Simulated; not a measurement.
# BPd3Tb, revPBE: a self-consistent calculation at fixed positions

Program: an electronic-structure code (development build), plane waves with its own PAW datasets. The cell is a known structure type with other elements put in, at an estimated volume. It was generated, and needn't be a real material.

## Input

Lengths are in Å, energies in eV and positions fractional. Keys for the starting density, mixing and convergence are left out.

```yaml
crystal:
  lattice:
    - [4.163595, 0.0, 0.0]
    - [0.0, 4.163595, 0.0]
    - [0.0, 0.0, 4.163595]
  atoms:
    - { symbol: B, position: [0.5, 0.5, 0.5] }
    - { symbol: Pd, position: [0.0, 0.5, 0.5] }
    - { symbol: Pd, position: [0.5, 0.0, 0.5] }
    - { symbol: Pd, position: [0.5, 0.5, 0.0] }
    - { symbol: Tb, position: [0.0, 0.0, 0.0] }
kpoints:
  mp_grid: { grid: [4, 4, 4], shift: [0.5, 0.5, 0.5] }
magnetization:
  spin_polarized: false
scf:
  occupations: { method: methfessel_paxton, width: 0.093 }
  lower_state_search: "off"
hamiltonian:
  pseudopotentials: { kind: paw }
  xc: revpbe
basis:
  ecutwfc: 420
```

## Result

- Free energy: -31039.9333 eV per cell, -6207.9867 eV per atom (its zero depends on the PAW datasets)
- Energy extrapolated to zero smearing: -31039.9171 eV per cell
- Valence electrons: 76
- k-points at the start of the run: 4
- Spin: not polarised

Electrons near each atom are the smooth valence density's integral over a sphere (radii in Å: B 1.15, Pd 1.40, Tb 1.40). The spheres may overlap, only waves up to 11 Å⁻¹ are summed, and the values aren't ionic charges.

| Atom | Electrons |
|---|---|
| B 1 | 3.41 |
| Pd 2 | 17.65 |
| Pd 3 | 17.65 |
| Pd 4 | 17.65 |
| Tb 5 | 17.02 |

Long-wave Fourier components of the smooth valence density, as its integral over the cell times exp(-iG·r), in electrons:

| h k l | d, Å | Re | Im |
|---|---|---|---|
| 0 0 1 | 4.164 | -1.89 | 0.00 |
| 0 1 0 | 4.164 | -1.89 | 0.00 |
| 1 0 0 | 4.164 | -1.89 | 0.00 |
| 0 1 1 | 2.944 | 1.31 | 0.00 |
| 0 1 -1 | 2.944 | 1.31 | 0.00 |
| 1 0 1 | 2.944 | 1.31 | 0.00 |
| 1 0 -1 | 2.944 | 1.31 | 0.00 |
| 1 1 0 | 2.944 | 1.31 | 0.00 |
| 1 -1 0 | 2.944 | 1.31 | 0.00 |
| 1 1 1 | 2.404 | 36.9 | 0.00 |
| 1 1 -1 | 2.404 | 36.9 | 0.00 |
| 1 -1 1 | 2.404 | 36.9 | 0.00 |
| 1 -1 -1 | 2.404 | 36.9 | 0.00 |
| 0 0 2 | 2.082 | 32.2 | 0.00 |

A later search on this cell and these settings reached a state 26 meV per atom lower, so the state above isn't the ground state.
